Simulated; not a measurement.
# Gd2SO6, PBE: a self-consistent calculation at fixed positions

Program: an electronic-structure code (development build), plane waves with its own PAW datasets. The cell is a known structure type with other elements put in, at an estimated volume. It was generated, and needn't be a real material.

## Input

Lengths are in Å, energies in eV and positions fractional. Keys for the starting density, mixing and convergence are left out.

```yaml
crystal:
  lattice:
    - [0.0, 4.22489425, 0.0]
    - [4.12145614, 0.0, 0.0]
    - [2.06072757, 2.11244713, -6.67698778]
  atoms:
    - { symbol: Gd, position: [0.66854, 0.16854, 0.66292], spin: 7.0 }
    - { symbol: Gd, position: [0.33146, 0.83146, 0.33708], spin: -7.0 }
    - { symbol: S, position: [0.0, 0.5, 0.0] }
    - { symbol: O, position: [0.269, 0.3791, 0.8868] }
    - { symbol: O, position: [0.8442, 0.7341, 0.8868] }
    - { symbol: O, position: [0.731, 0.2659, 0.1132] }
    - { symbol: O, position: [0.1558, 0.6209, 0.1132] }
    - { symbol: O, position: [0.2421, 0.2421, 0.5158] }
    - { symbol: O, position: [0.7579, 0.7579, 0.4842] }
kpoints:
  mp_grid: { grid: [5, 5, 3], shift: [0.5, 0.0, 0.5] }
magnetization:
  spin_polarized: true
scf:
  occupations: { method: fermi_dirac }
hamiltonian:
  pseudopotentials: { kind: paw }
  xc: pbe
basis:
  ecutwfc: 420
```

## Result

- Free energy: -22977.3456 eV per cell, -2553.0384 eV per atom (its zero depends on the PAW datasets)
- Energy extrapolated to zero smearing: -22977.3456 eV per cell
- Valence electrons: 78
- k-points at the start of the run: 38
- Spin: collinear
- Total spin moment of the cell: about 0.0 μB

Electrons near each atom are the smooth valence density's integral over a sphere (radii in Å: Gd 1.40, S 1.32, O 0.95). The spheres may overlap, only waves up to 11 Å⁻¹ are summed, and the values aren't ionic charges. The spin moments are the program's own, from other spheres that don't overlap.

| Atom | Electrons | Spin moment, μB |
|---|---|---|
| Gd 1 | 15.71 | 6.81 |
| Gd 2 | 15.71 | -6.81 |
| S 3 | 12.35 | 0.00 |
| O 4 | 6.15 | 0.00 |
| O 5 | 6.15 | 0.00 |
| O 6 | 6.15 | 0.00 |
| O 7 | 6.15 | 0.00 |
| O 8 | 5.69 | 0.00 |
| O 9 | 5.69 | 0.00 |

Long-wave Fourier components of the smooth valence density, as its integral over the cell times exp(-iG·r), in electrons:

| h k l | d, Å | Re | Im |
|---|---|---|---|
| 0 0 1 | 6.677 | -5.67 | 0.00 |
| 1 0 0 | 4.028 | -4.02 | 0.00 |
| 1 0 1 | 4.028 | -4.02 | 0.00 |
| 0 1 0 | 3.938 | 1.07 | 0.00 |
| 0 1 1 | 3.938 | 1.07 | 0.00 |
| 0 0 2 | 3.338 | 4.74 | 0.00 |
| 1 0 2 | 3.064 | 24.3 | 0.00 |
| 1 0 -1 | 3.064 | 24.3 | 0.00 |
| 0 1 2 | 3.024 | -28.6 | 0.00 |
| 0 1 -1 | 3.024 | -28.6 | 0.00 |
| 1 -1 0 | 2.950 | -15.4 | 0.00 |
| 1 1 1 | 2.950 | -15.4 | 0.00 |
| 1 1 0 | 2.699 | -1.73 | 9.77 |
| 1 -1 1 | 2.699 | -1.73 | 9.77 |

This state isn't known to be the ground state.
